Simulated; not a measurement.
# Ni2Fe4, PBE: a self-consistent calculation at fixed positions

Program: an electronic-structure code (development build), plane waves with its own PAW datasets. The cell is a known structure type with other elements put in, then strained and with its atoms displaced. It was generated, and needn't be a real material.

## Input

Lengths are in Å, energies in eV and positions fractional. Keys for the starting density, mixing and convergence are left out.

```yaml
crystal:
  lattice:
    - [4.527093, -0.032173, -0.015521]
    - [-0.036802, 4.940085, 0.06603]
    - [-0.008641, 0.032137, 2.461133]
  atoms:
    - { symbol: Ni, position: [0.995188, 0.998655, 0.985749] }
    - { symbol: Ni, position: [0.497112, 0.509348, 0.49075] }
    - { symbol: Fe, position: [0.170439, 0.368117, 0.019323] }
    - { symbol: Fe, position: [0.828891, 0.632451, 0.000479] }
    - { symbol: Fe, position: [0.678771, 0.136228, 0.512216] }
    - { symbol: Fe, position: [0.333495, 0.871384, 0.504171] }
kpoints:
  mp_grid: { grid: [4, 4, 7], shift: [0.0, 0.0, 0.5] }
magnetization:
  spin_polarized: false
scf:
  occupations: { method: fermi_dirac }
  lower_state_search: "off"
hamiltonian:
  pseudopotentials: { kind: paw }
  xc: pbe
basis:
  ecutwfc: 420
```

## Result

- Free energy: -29590.3213 eV per cell, -4931.7202 eV per atom (its zero depends on the PAW datasets)
- Energy extrapolated to zero smearing: -29590.1575 eV per cell
- Valence electrons: 100
- k-points at the start of the run: 58
- Spin: not polarised

Electrons near each atom are the smooth valence density's integral over a sphere (radii in Å: Ni 1.38, Fe 1.40). The spheres may overlap, only waves up to 11 Å⁻¹ are summed, and the values aren't ionic charges.

| Atom | Electrons |
|---|---|
| Ni 1 | 20.15 |
| Ni 2 | 20.09 |
| Fe 3 | 17.34 |
| Fe 4 | 17.47 |
| Fe 5 | 17.39 |
| Fe 6 | 17.35 |

Long-wave Fourier components of the smooth valence density, as its integral over the cell times exp(-iG·r), in electrons:

| h k l | d, Å | Re | Im |
|---|---|---|---|
| 0 1 0 | 4.938 | -0.01 | 0.66 |
| 1 0 0 | 4.527 | 0.29 | 0.71 |
| 1 -1 0 | 3.361 | 12.9 | 1.79 |
| 1 1 0 | 3.313 | 13.1 | -0.55 |
| 0 2 0 | 2.469 | 20.7 | -1.13 |
| 0 0 1 | 2.460 | -0.07 | 0.17 |
| 2 0 0 | 2.263 | 2.20 | 1.89 |
| 0 1 1 | 2.226 | -2.72 | 2.87 |
| 1 -2 0 | 2.181 | -31.9 | -1.59 |
| 0 1 -1 | 2.179 | -1.81 | -3.26 |
| 1 0 -1 | 2.168 | 40.7 | -0.37 |
| 1 0 1 | 2.156 | 37.7 | 0.98 |
| 1 2 0 | 2.155 | 31.6 | 0.17 |
| 2 -1 0 | 2.069 | 21.2 | -0.57 |

This state isn't known to be the ground state.
